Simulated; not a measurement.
# Ag2Sn2Y2, r2SCAN: a self-consistent calculation at fixed positions

Program: an electronic-structure code (development build), plane waves with its own PAW datasets. The cell is a known structure type with other elements put in, then strained and with its atoms displaced. It was generated, and needn't be a real material.

## Input

Lengths are in Å, energies in eV and positions fractional. Keys for the starting density, mixing and convergence are left out.

```yaml
crystal:
  lattice:
    - [4.679757, -0.006095, 0.002861]
    - [-2.345157, 4.052272, -0.008504]
    - [0.004486, -0.01281, 7.344532]
  atoms:
    - { symbol: Ag, position: [0.647773, 0.285771, 0.295353] }
    - { symbol: Ag, position: [0.337372, 0.674428, 0.829449] }
    - { symbol: Sn, position: [0.614546, 0.318758, 0.72511] }
    - { symbol: Sn, position: [0.315383, 0.624404, 0.209961] }
    - { symbol: "Y", position: [0.985503, 0.970526, 0.996743] }
    - { symbol: "Y", position: [0.008413, 0.024082, 0.475199] }
kpoints:
  mp_grid: { grid: [5, 5, 3], shift: [0.5, 0.0, 0.0] }
magnetization:
  spin_polarized: false
scf:
  occupations: { method: fermi_dirac }
  lower_state_search: "off"
hamiltonian:
  pseudopotentials: { kind: paw }
  xc: r2scan
basis:
  ecutwfc: 500
```

## Result

- Free energy: -35008.1123 eV per cell, -5834.6854 eV per atom (its zero depends on the PAW datasets)
- Energy extrapolated to zero smearing: -35008.0968 eV per cell
- Valence electrons: 88
- k-points at the start of the run: 38
- Spin: not polarised

Electrons near each atom are the smooth valence density's integral over a sphere (radii in Å: Ag 1.40, Sn 1.40, Y 1.40). The spheres may overlap, only waves up to 11 Å⁻¹ are summed, and the values aren't ionic charges.

| Atom | Electrons |
|---|---|
| Ag 1 | 18.25 |
| Ag 2 | 18.28 |
| Sn 3 | 12.41 |
| Sn 4 | 12.49 |
| Y 5 | 8.87 |
| Y 6 | 8.82 |

Long-wave Fourier components of the smooth valence density, as the integral over the cell of the density times exp(-iG·r), in electrons:

| h k l | d, Å | Re | Im |
|---|---|---|---|
| 0 0 1 | 7.345 | 4.78 | -2.44 |
| 1 -1 0 | 4.056 | -10.3 | 1.13 |
| 0 1 0 | 4.049 | -8.01 | -3.16 |
| 1 0 0 | 4.047 | -14.7 | -3.15 |
| 0 0 2 | 3.672 | -24.9 | 14.5 |
| 1 -1 1 | 3.555 | -4.68 | 13.3 |
| 0 1 -1 | 3.551 | 6.39 | 15.9 |
| 1 -1 -1 | 3.547 | 2.13 | 9.06 |
| 1 0 -1 | 3.546 | -7.77 | -8.62 |
| 1 0 1 | 3.544 | 6.01 | -13.7 |
| 0 1 1 | 3.541 | -12.8 | 14.0 |
| 1 -1 2 | 2.726 | 20.4 | -2.83 |
| 0 1 -2 | 2.725 | 23.5 | 6.78 |
| 1 0 -2 | 2.721 | 24.5 | 3.14 |

This state isn't known to be the ground state.
